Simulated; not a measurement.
# SmIn4Rh2, PBE: a self-consistent calculation at fixed positions

Program: an electronic-structure code (development build), plane waves with its own PAW datasets. The cell is a crystal's, with a point defect. It was generated, and needn't be a real material.

## Input

Lengths are in Å, energies in eV and positions fractional. Keys for the starting density, mixing and convergence are left out.

```yaml
crystal:
  lattice:
    - [4.361946, -4.8e-05, -0.024316]
    - [2.181029, -5.006184, 0.011517]
    - [0.043754, 0.036982, -7.710552]
  atoms:
    - { symbol: Sm, position: [0.93104, 0.130335, 0.248748] }
    - { symbol: In, position: [0.357568, 0.287143, 0.933999] }
    - { symbol: In, position: [0.637278, 0.717711, 0.449724] }
    - { symbol: In, position: [0.639824, 0.719714, 0.055966] }
    - { symbol: In, position: [0.37729, 0.278828, 0.547843] }
    - { symbol: Rh, position: [0.8023, 0.435042, 0.746242] }
    - { symbol: Rh, position: [0.201407, 0.576402, 0.25914] }
kpoints:
  mp_grid: { grid: [5, 4, 3], shift: [0.0, 0.5, 0.0] }
magnetization:
  spin_polarized: false
scf:
  occupations: { method: fermi_dirac }
  lower_state_search: "off"
hamiltonian:
  pseudopotentials: { kind: paw }
  xc: pbe
basis:
  ecutwfc: 420
```

## Result

- Free energy: -43439.0973 eV per cell, -6205.5853 eV per atom (its zero depends on the PAW datasets)
- Energy extrapolated to zero smearing: -43438.6744 eV per cell
- Valence electrons: 102
- k-points at the start of the run: 30
- Spin: not polarised

Electrons near each atom are the smooth valence density's integral over a sphere (radii in Å: Sm 1.40, In 1.40, Rh 1.40). The spheres may overlap, only waves up to 11 Å⁻¹ are summed, and the values aren't ionic charges.

| Atom | Electrons |
|---|---|
| Sm 1 | 13.77 |
| In 2 | 11.53 |
| In 3 | 11.60 |
| In 4 | 11.55 |
| In 5 | 11.59 |
| Rh 6 | 16.20 |
| Rh 7 | 16.40 |

Long-wave Fourier components of the smooth valence density, as its integral over the cell times exp(-iG·r), in electrons:

| h k l | d, Å | Re | Im |
|---|---|---|---|
| 0 0 1 | 7.710 | -1.78 | -13.7 |
| 0 1 0 | 5.006 | -25.7 | -8.02 |
| 0 1 -1 | 4.217 | -15.1 | 8.35 |
| 0 1 1 | 4.180 | 16.6 | -8.13 |
| 1 1 0 | 3.999 | -9.09 | -3.71 |
| 1 0 0 | 3.999 | -6.44 | 4.97 |
| 0 0 2 | 3.855 | -8.29 | 1.76 |
| 1 0 1 | 3.570 | -9.21 | -9.12 |
| 1 1 1 | 3.559 | 10.6 | -11.2 |
| 1 1 -1 | 3.540 | -11.5 | 9.52 |
| 1 0 -1 | 3.529 | 10.9 | 9.07 |
| 0 1 -2 | 3.068 | 8.09 | 7.50 |
| 0 1 2 | 3.040 | 9.61 | 4.95 |
| 1 0 2 | 2.795 | -24.7 | -2.76 |

This state isn't known to be the ground state.
